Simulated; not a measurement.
# Pd3PrB, r2SCAN: a self-consistent calculation at fixed positions

Program: an electronic-structure code (development build), plane waves with its own PAW datasets. The cell is a known structure type with other elements put in, at an estimated volume. It was generated, and needn't be a real material.

## Input

Lengths are in Å, energies in eV and positions fractional. Keys for the starting density, mixing and convergence are left out.

```yaml
crystal:
  lattice:
    - [4.234323, 0.0, 0.0]
    - [0.0, 4.234323, 0.0]
    - [0.0, 0.0, 4.234323]
  atoms:
    - { symbol: Pd, position: [0.0, 0.5, 0.5] }
    - { symbol: Pd, position: [0.5, 0.0, 0.5] }
    - { symbol: Pd, position: [0.5, 0.5, 0.0] }
    - { symbol: Pr, position: [0.0, 0.0, 0.0] }
    - { symbol: B, position: [0.5, 0.5, 0.5] }
kpoints:
  mp_grid: { grid: [4, 4, 4], shift: [0.0, 0.0, 0.0] }
magnetization:
  spin_polarized: false
scf:
  occupations: { method: gaussian, width: 0.058 }
  lower_state_search: standard
hamiltonian:
  pseudopotentials: { kind: paw }
  xc: r2scan
basis:
  ecutwfc: 500
```

## Result

- Free energy: -28063.4726 eV per cell, -5612.6945 eV per atom (its zero depends on the PAW datasets)
- Energy extrapolated to zero smearing: -28063.4537 eV per cell
- Valence electrons: 70
- k-points at the start of the run: 10
- Spin: not polarised

Electrons near each atom are the smooth valence density's integral over a sphere (radii in Å: Pd 1.40, Pr 1.40, B 1.15). The spheres may overlap, only waves up to 11 Å⁻¹ are summed, and the values aren't ionic charges.

| Atom | Electrons |
|---|---|
| Pd 1 | 17.63 |
| Pd 2 | 17.63 |
| Pd 3 | 17.63 |
| Pr 4 | 10.51 |
| B 5 | 3.22 |

Long-wave Fourier components of the smooth valence density, as its integral over the cell times exp(-iG·r), in electrons:

| h k l | d, Å | Re | Im |
|---|---|---|---|
| 0 0 1 | 4.234 | -8.17 | 0.00 |
| 0 1 0 | 4.234 | -8.17 | 0.00 |
| 1 0 0 | 4.234 | -8.17 | 0.00 |
| 0 1 1 | 2.994 | -4.77 | 0.00 |
| 0 1 -1 | 2.994 | -4.77 | 0.00 |
| 1 0 1 | 2.994 | -4.77 | 0.00 |
| 1 0 -1 | 2.994 | -4.77 | 0.00 |
| 1 1 0 | 2.994 | -4.77 | 0.00 |
| 1 -1 0 | 2.994 | -4.77 | 0.00 |
| 1 1 1 | 2.445 | 31.8 | 0.00 |
| 1 1 -1 | 2.445 | 31.8 | 0.00 |
| 1 -1 1 | 2.445 | 31.8 | 0.00 |
| 1 -1 -1 | 2.445 | 31.8 | 0.00 |
| 0 0 2 | 2.117 | 27.4 | 0.00 |

This state isn't known to be the ground state.
